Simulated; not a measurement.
# Co2Sb2S2, PBE +U: a self-consistent calculation at fixed positions

Program: an electronic-structure code (development build), plane waves with its own PAW datasets. The cell matches entry 9004093 of the Crystallography Open Database, at 1.041 times its volume per atom.

## Input

Lengths are in Å, energies in eV and positions fractional. Keys for the starting density, mixing and convergence are left out.

```yaml
crystal:
  lattice:
    - [4.93917619, 0.0, 0.0]
    - [0.0, 5.93147118, 0.0]
    - [0.0, 0.0, 3.65699727]
  atoms:
    - { symbol: Co, position: [0.2806, 0.0, 0.0], spin: 3, spin_axis: [0.64461, 0.6004, -0.47329] }
    - { symbol: Co, position: [0.7194, 0.5, 0.5], spin: 3, spin_axis: [0.69022, -0.12001, 0.71358] }
    - { symbol: Sb, position: [0.0412, 0.374, 0.0] }
    - { symbol: Sb, position: [0.9588, 0.874, 0.5] }
    - { symbol: S, position: [0.454, 0.6337, 0.0] }
    - { symbol: S, position: [0.546, 0.1337, 0.5] }
kpoints:
  mp_grid: { grid: [4, 3, 5], shift: [0.5, 0.5, 0.0] }
magnetization:
  noncollinear: true
  spin_orbit: false
scf:
  occupations: { method: fermi_dirac, width: 0.0101 }
hamiltonian:
  pseudopotentials: { kind: paw }
  xc: pbe
  hubbard:
    projectors: all-electron-ortho-atomic
    sites: [{ species: Co, l: d, u_eff: 6.65 }]
basis:
  ecutwfc: 420
```

## Result

- Free energy: -25020.0951 eV per cell, -4170.0159 eV per atom (its zero depends on the PAW datasets)
- Energy extrapolated to zero smearing: -25020.0946 eV per cell
- Valence electrons: 76
- k-points at the start of the run: 60
- Spin: spinor wavefunctions
- Total spin moment of the cell: about (0.0, 0.0, 0.0) μB

Electrons near each atom are the smooth valence density's integral over a sphere (radii in Å: Co 1.39, Sb 1.40, S 1.32). The spheres may overlap, only waves up to 11 Å⁻¹ are summed, and the values aren't ionic charges. The spin moments are the program's own, under a smooth weight round each atom that overlaps its neighbours', so an atom can show some of a neighbour's spin and they needn't add up to the total.

| Atom | Electrons | Spin moment (x, y, z), μB |
|---|---|---|
| Co 1 | 16.93 | -0.05, 0.75, -1.24 |
| Co 2 | 16.93 | 0.05, -0.75, 1.24 |
| Sb 3 | 13.16 | 0.00, 0.02, -0.04 |
| Sb 4 | 13.16 | 0.00, -0.02, 0.04 |
| S 5 | 5.42 | 0.00, 0.01, -0.01 |
| S 6 | 5.42 | 0.00, -0.01, 0.01 |

Eigenvalues of the Hubbard occupation matrices (spin and orbital together):

- Co 1 3d: 0.13 0.16 0.88 0.91 0.94 0.95 0.97 0.97 0.97 0.98
- Co 2 3d: 0.13 0.16 0.88 0.91 0.94 0.95 0.97 0.97 0.97 0.98

Long-wave Fourier components of the smooth valence density, as its integral over the cell times exp(-iG·r), in electrons:

| h k l | d, Å | Re | Im |
|---|---|---|---|
| 1 0 0 | 4.939 | 8.84 | 0.00 |
| 1 1 0 | 3.796 | -2.29 | -22.3 |
| 1 -1 0 | 3.796 | 2.29 | -22.3 |
| 0 1 1 | 3.113 | 9.30 | -8.84 |
| 0 1 -1 | 3.113 | 9.30 | -8.84 |
| 0 2 0 | 2.966 | 24.4 | 12.4 |
| 1 0 1 | 2.939 | 0.00 | -30.5 |
| 1 0 -1 | 2.939 | 0.00 | -30.5 |
| 1 1 1 | 2.634 | -12.5 | -13.7 |
| 1 1 -1 | 2.634 | -12.5 | -13.7 |
| 1 -1 1 | 2.634 | -12.5 | 13.7 |
| 1 -1 -1 | 2.634 | -12.5 | 13.7 |
| 1 2 0 | 2.543 | -4.14 | 18.2 |
| 1 -2 0 | 2.543 | -4.14 | -18.2 |

This state isn't known to be the ground state.
